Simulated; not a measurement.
# Pd4Sn2Mn2, a composed functional: a self-consistent calculation at fixed positions

Program: an electronic-structure code (development build), plane waves with its own PAW datasets. The cell is a crystal's, with a point defect. It was generated, and needn't be a real material.

## Input

Lengths are in Å, energies in eV and positions fractional. Keys for the starting density, mixing and convergence are left out.

```yaml
crystal:
  lattice:
    - [-3.21731, 6.498727, 3.20008]
    - [3.173672, -0.018179, 3.1928]
    - [3.214962, 3.277924, -0.059468]
  atoms:
    - { symbol: Pd, position: [0.237626, 0.73433, 0.516545] }
    - { symbol: Pd, position: [0.734545, 0.275067, 0.493093] }
    - { symbol: Sn, position: [0.380637, 0.116551, 0.752725] }
    - { symbol: Sn, position: [0.875414, 0.620611, 0.731963] }
    - { symbol: Pd, position: [0.119747, 0.392723, 0.249117] }
    - { symbol: Mn, position: [0.619681, 0.866576, 0.27084] }
    - { symbol: Pd, position: [0.010141, 0.001148, 0.994883] }
    - { symbol: Mn, position: [0.485519, 0.501424, 0.99788] }
kpoints:
  mp_grid: { grid: [3, 5, 5], shift: [0.0, 0.5, 0.0] }
magnetization:
  spin_polarized: false
scf:
  occupations: { method: fermi_dirac }
  lower_state_search: "off"
hamiltonian:
  pseudopotentials: { kind: paw }
  xc: { exchange: r2scan, correlation: pbesol }
basis:
  ecutwfc: 500
```

## Result

- Free energy: -47885.3528 eV per cell, -5985.6691 eV per atom (its zero depends on the PAW datasets)
- Energy extrapolated to zero smearing: -47885.2144 eV per cell
- Valence electrons: 130
- k-points at the start of the run: 38
- Spin: not polarised

Electrons near each atom are the smooth valence density's integral over a sphere (radii in Å: Pd 1.40, Sn 1.40, Mn 1.40). The spheres may overlap, only waves up to 11 Å⁻¹ are summed, and the values aren't ionic charges.

| Atom | Electrons |
|---|---|
| Pd 1 | 17.36 |
| Pd 2 | 17.38 |
| Sn 3 | 12.33 |
| Sn 4 | 12.25 |
| Pd 5 | 17.34 |
| Mn 6 | 14.17 |
| Pd 7 | 17.35 |
| Mn 8 | 14.28 |

Long-wave Fourier components of the smooth valence density, as its integral over the cell times exp(-iG·r), in electrons:

| h k l | d, Å | Re | Im |
|---|---|---|---|
| 1 0 0 | 7.456 | 4.05 | -3.92 |
| 1 0 1 | 3.961 | 2.99 | -5.38 |
| 0 1 0 | 3.885 | -4.30 | 0.52 |
| 0 1 1 | 3.853 | 3.21 | 1.24 |
| 0 0 1 | 3.786 | -4.17 | -4.55 |
| 2 0 0 | 3.728 | 0.72 | -10.3 |
| 1 -1 0 | 3.721 | -4.31 | 3.21 |
| 1 1 1 | 3.694 | 0.99 | 5.93 |
| 2 0 1 | 3.268 | 6.97 | 4.16 |
| 1 1 0 | 3.224 | 7.23 | 1.06 |
| 1 -1 -1 | 3.205 | 7.28 | 2.37 |
| 1 0 -1 | 2.991 | 1.24 | -2.51 |
| 2 -1 0 | 2.959 | 4.74 | -0.01 |
| 2 1 1 | 2.946 | 2.65 | -1.47 |

This state isn't known to be the ground state.
